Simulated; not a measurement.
# Pd4Sc2, PBE with spin-orbit coupling: a self-consistent calculation at fixed positions

Program: an electronic-structure code (development build), plane waves with its own PAW datasets. The cell is a known structure type with other elements put in, at an estimated volume. It was generated, and needn't be a real material.

## Input

Lengths are in Å, energies in eV and positions fractional. Keys for the starting density, mixing and convergence are left out.

```yaml
crystal:
  lattice:
    - [0.0, 3.91111842, 0.0]
    - [6.35151081, -1.95555921, 0.0]
    - [0.0, 0.0, -4.04855122]
  atoms:
    - { symbol: Pd, position: [0.2, 0.4, 0.5], spin: 1, spin_axis: [0.0, 0.0, -1.0] }
    - { symbol: Pd, position: [0.8, 0.6, 0.5], spin: 1, spin_axis: [0.0, 0.0, -1.0] }
    - { symbol: Sc, position: [0.36, 0.72, 0.0] }
    - { symbol: Sc, position: [0.64, 0.28, 0.0] }
    - { symbol: Pd, position: [0.5, 0.0, 0.5], spin: 1, spin_axis: [0.0, 0.0, -1.0] }
    - { symbol: Pd, position: [0.0, 0.0, 0.0], spin: 1, spin_axis: [0.0, 0.0, -1.0] }
kpoints:
  mp_grid: { grid: [5, 3, 5], shift: [0.0, 0.0, 0.0] }
magnetization:
  noncollinear: true
  spin_orbit: true
scf:
  occupations: { method: fermi_dirac, width: 0.0164 }
hamiltonian:
  pseudopotentials: { kind: paw_fr }
  xc: pbe
basis:
  ecutwfc: 420
```

## Result

- Free energy: -32174.7840 eV per cell, -5362.4640 eV per atom (its zero depends on the PAW datasets)
- Energy extrapolated to zero smearing: -32174.7831 eV per cell
- Valence electrons: 94
- k-points at the start of the run: 24
- Spin: spinor wavefunctions, with every site's spin moment under 0.01 μB

Electrons near each atom are the smooth valence density's integral over a sphere (radii in Å: Pd 1.40, Sc 1.40). The spheres may overlap, only waves up to 11 Å⁻¹ are summed, and the values aren't ionic charges.

| Atom | Electrons |
|---|---|
| Pd 1 | 17.64 |
| Pd 2 | 17.64 |
| Sc 3 | 9.69 |
| Sc 4 | 9.69 |
| Pd 5 | 17.34 |
| Pd 6 | 17.39 |

Long-wave Fourier components of the smooth valence density, as its integral over the cell times exp(-iG·r), in electrons:

| h k l | d, Å | Re | Im |
|---|---|---|---|
| 0 1 0 | 6.351 | 2.69 | 0.00 |
| 0 0 1 | 4.049 | -12.6 | 0.00 |
| 1 0 0 | 3.738 | -1.12 | 0.00 |
| 1 -1 0 | 3.738 | -1.11 | 0.00 |
| 0 1 1 | 3.414 | 18.1 | 0.00 |
| 0 1 -1 | 3.414 | 18.1 | 0.00 |
| 0 2 0 | 3.176 | 19.6 | 0.00 |
| 1 1 0 | 2.873 | -7.50 | 0.00 |
| 1 -2 0 | 2.873 | -7.51 | 0.00 |
| 1 0 1 | 2.746 | 7.47 | 0.00 |
| 1 0 -1 | 2.746 | 7.47 | 0.00 |
| 1 -1 1 | 2.746 | 7.47 | 0.00 |
| 1 -1 -1 | 2.746 | 7.47 | 0.00 |
| 0 2 1 | 2.499 | -16.0 | 0.00 |

This state isn't known to be the ground state.
